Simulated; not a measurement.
# As2Fe2Na2, PBE: a self-consistent calculation at fixed positions

Program: an electronic-structure code (development build), plane waves with its own PAW datasets. The cell is a known structure type with other elements put in, then strained and with its atoms displaced. It was generated, and needn't be a real material.

## Input

Lengths are in Å, energies in eV and positions fractional. Keys for the starting density, mixing and convergence are left out.

```yaml
crystal:
  lattice:
    - [4.062374, 0.050944, 0.093787]
    - [0.050944, 4.048739, 0.017296]
    - [0.157805, 0.029102, 6.966201]
  atoms:
    - { symbol: As, position: [0.997982, 0.440472, 0.233658] }
    - { symbol: As, position: [0.537152, 0.028764, 0.827308] }
    - { symbol: Fe, position: [0.080491, 0.99981, 0.00748] }
    - { symbol: Fe, position: [0.528891, 0.442339, 0.018476] }
    - { symbol: Na, position: [0.978774, 0.424633, 0.682756] }
    - { symbol: Na, position: [0.493603, 0.04418, 0.36825] }
kpoints:
  mp_grid: { grid: [5, 5, 3], shift: [0.5, 0.5, 0.5] }
magnetization:
  spin_polarized: false
scf:
  occupations: { method: fermi_dirac }
  lower_state_search: "off"
hamiltonian:
  pseudopotentials: { kind: paw }
  xc: pbe
basis:
  ecutwfc: 420
```

## Result

- Free energy: -21646.2229 eV per cell, -3607.7038 eV per atom (its zero depends on the PAW datasets)
- Energy extrapolated to zero smearing: -21646.1468 eV per cell
- Valence electrons: 80
- k-points at the start of the run: 38
- Spin: not polarised

Electrons near each atom are the smooth valence density's integral over a sphere (radii in Å: As 1.40, Fe 1.40, Na 1.40). The spheres may overlap, only waves up to 11 Å⁻¹ are summed, and the values aren't ionic charges.

| Atom | Electrons |
|---|---|
| As 1 | 14.15 |
| As 2 | 14.51 |
| Fe 3 | 15.80 |
| Fe 4 | 15.85 |
| Na 5 | 8.39 |
| Na 6 | 8.36 |

Long-wave Fourier components of the smooth valence density, as its integral over the cell times exp(-iG·r), in electrons:

| h k l | d, Å | Re | Im |
|---|---|---|---|
| 0 0 1 | 6.960 | 28.7 | -2.51 |
| 1 0 0 | 4.058 | -1.18 | -0.42 |
| 0 1 0 | 4.048 | 2.03 | -16.6 |
| 1 0 1 | 3.578 | -6.61 | -11.0 |
| 0 1 1 | 3.511 | 1.63 | 6.79 |
| 0 1 -1 | 3.488 | 4.14 | -13.0 |
| 0 0 2 | 3.480 | 1.89 | 4.67 |
| 1 0 -1 | 3.438 | -0.06 | 5.10 |
| 1 1 0 | 2.902 | -9.04 | -5.37 |
| 1 -1 0 | 2.831 | -11.9 | -7.07 |
| 1 1 1 | 2.716 | 18.9 | -2.24 |
| 1 0 2 | 2.703 | -9.44 | -24.0 |
| 0 1 2 | 2.649 | 6.78 | 23.2 |
| 1 -1 1 | 2.647 | 18.1 | -11.7 |

This state isn't known to be the ground state.
